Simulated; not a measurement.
# NiMn3N, PBE: a self-consistent calculation at fixed positions

Program: an electronic-structure code (development build), plane waves with its own PAW datasets. The cell is disordered. It was generated, and needn't be a real material.

## Input

Lengths are in Å, energies in eV and positions fractional. Keys for the starting density, mixing and convergence are left out.

```yaml
crystal:
  lattice:
    - [3.871666, 0.441055, -0.46735]
    - [0.0891, 4.178674, 0.535433]
    - [-0.091831, 0.19344, 3.910232]
  atoms:
    - { symbol: Ni, position: [0.650924, 0.753277, 0.074358] }
    - { symbol: Mn, position: [0.492242, 0.399251, 0.565045] }
    - { symbol: Mn, position: [0.059717, 0.321418, 0.970681] }
    - { symbol: Mn, position: [0.134448, 0.937322, 0.553179] }
    - { symbol: "N", position: [0.593666, 0.218801, 0.121857] }
kpoints:
  mp_grid: { grid: [5, 5, 5], shift: [0.5, 0.5, 0.5] }
magnetization:
  spin_polarized: false
scf:
  occupations: { method: fermi_dirac, width: 0.0231 }
  lower_state_search: "off"
hamiltonian:
  pseudopotentials: { kind: paw }
  xc: pbe
basis:
  ecutwfc: 420
```

## Result

- Free energy: -17917.0847 eV per cell, -3583.4169 eV per atom (its zero depends on the PAW datasets)
- Energy extrapolated to zero smearing: -17917.0775 eV per cell
- Valence electrons: 68
- k-points at the start of the run: 63
- Spin: not polarised

Electrons near each atom are the smooth valence density's integral over a sphere (radii in Å: Ni 1.38, Mn 1.40, N 1.02). The spheres may overlap, only waves up to 11 Å⁻¹ are summed, and the values aren't ionic charges.

| Atom | Electrons |
|---|---|
| Ni 1 | 17.70 |
| Mn 2 | 14.77 |
| Mn 3 | 14.83 |
| Mn 4 | 14.37 |
| N 5 | 4.80 |

Long-wave Fourier components of the smooth valence density, as the integral over the cell of the density times exp(-iG·r), in electrons:

| h k l | d, Å | Re | Im |
|---|---|---|---|
| 0 1 0 | 4.105 | -2.79 | -2.03 |
| 1 0 0 | 3.847 | -4.88 | 0.54 |
| 0 0 1 | 3.805 | 5.73 | 1.34 |
| 0 1 1 | 3.108 | 1.70 | 0.86 |
| 1 1 0 | 3.035 | -0.21 | -9.78 |
| 1 0 -1 | 2.953 | -6.18 | 9.77 |
| 1 -1 0 | 2.624 | 18.3 | 0.81 |
| 0 1 -1 | 2.554 | -10.7 | 4.01 |
| 1 0 1 | 2.511 | 11.6 | 18.4 |
| 1 -1 -1 | 2.444 | -8.00 | 25.6 |
| 1 1 1 | 2.393 | -29.3 | -3.76 |
| 1 1 -1 | 2.353 | -26.6 | -19.2 |
| 0 2 0 | 2.052 | -9.81 | 18.2 |
| 0 2 1 | 1.974 | -27.9 | 1.82 |

This state isn't known to be the ground state. Spin polarisation was switched off, and a magnetic state may lie much lower.
